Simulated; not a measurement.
# Hg4Yb7La, PBE: a self-consistent calculation at fixed positions

Program: an electronic-structure code (development build), plane waves with its own PAW datasets. The cell is a crystal's, with a point defect. It was generated, and needn't be a real material.

## Input

Lengths are in Å, energies in eV and positions fractional. Keys for the starting density, mixing and convergence are left out.

```yaml
crystal:
  lattice:
    - [-7.424265, 0.013401, 5.673242]
    - [3.748203, -3.828105, 2.874919]
    - [3.729155, 3.803409, 2.867555]
  atoms:
    - { symbol: Hg, position: [0.111343, 0.15165, 0.131674] }
    - { symbol: Hg, position: [0.638112, 0.611931, 0.638372] }
    - { symbol: Hg, position: [0.381086, 0.371794, 0.370735] }
    - { symbol: Hg, position: [0.868133, 0.854105, 0.858809] }
    - { symbol: Yb, position: [0.406603, 0.937724, 0.238307] }
    - { symbol: Yb, position: [0.904, 0.418976, 0.755707] }
    - { symbol: Yb, position: [0.321891, 0.527137, 0.840879] }
    - { symbol: Yb, position: [0.819992, 0.044695, 0.334914] }
    - { symbol: Yb, position: [0.089995, 0.586151, 0.256913] }
    - { symbol: Yb, position: [0.575695, 0.105364, 0.757518] }
    - { symbol: La, position: [0.166774, 0.968542, 0.687287] }
    - { symbol: Yb, position: [0.668958, 0.515969, 0.181139] }
kpoints:
  mp_grid: { grid: [2, 3, 3], shift: [0.0, 0.0, 0.5] }
magnetization:
  spin_polarized: false
scf:
  occupations: { method: fermi_dirac }
  lower_state_search: "off"
hamiltonian:
  pseudopotentials: { kind: paw }
  xc: pbe
basis:
  ecutwfc: 420
```

## Result

- Free energy: -158070.9671 eV per cell, -13172.5806 eV per atom (its zero depends on the PAW datasets)
- Energy extrapolated to zero smearing: -158070.6030 eV per cell
- Valence electrons: 259
- k-points at the start of the run: 10
- Spin: not polarised

Electrons near each atom are the smooth valence density's integral over a sphere (radii in Å: Hg 1.40, Yb 1.40, La 1.40). The spheres may overlap, only waves up to 11 Å⁻¹ are summed, and the values aren't ionic charges.

| Atom | Electrons |
|---|---|
| Hg 1 | 18.77 |
| Hg 2 | 18.82 |
| Hg 3 | 18.78 |
| Hg 4 | 18.81 |
| Yb 5 | 22.06 |
| Yb 6 | 22.11 |
| Yb 7 | 22.05 |
| Yb 8 | 22.05 |
| Yb 9 | 22.06 |
| Yb 10 | 22.06 |
| La 11 | 8.31 |
| Yb 12 | 22.07 |

Long-wave Fourier components of the smooth valence density, as its integral over the cell times exp(-iG·r), in electrons:

| h k l | d, Å | Re | Im |
|---|---|---|---|
| 1 0 0 | 9.021 | -6.57 | 13.4 |
| 0 1 0 | 5.861 | -18.8 | -4.61 |
| 0 0 1 | 5.835 | 8.46 | -10.8 |
| 1 -1 0 | 5.345 | 8.32 | 5.77 |
| 1 0 -1 | 5.318 | 39.8 | -4.80 |
| 1 1 0 | 4.575 | -3.81 | 9.01 |
| 1 -1 -1 | 4.570 | 2.85 | 4.64 |
| 1 0 1 | 4.566 | -10.9 | -12.9 |
| 0 1 1 | 4.551 | -4.17 | -7.73 |
| 2 0 0 | 4.511 | -4.03 | 11.2 |
| 2 -1 0 | 3.908 | 9.51 | 23.8 |
| 2 0 -1 | 3.895 | 11.5 | -7.04 |
| 0 1 -1 | 3.816 | 1.42 | 16.5 |
| 2 -1 -1 | 3.725 | 0.38 | -24.2 |

This state isn't known to be the ground state.
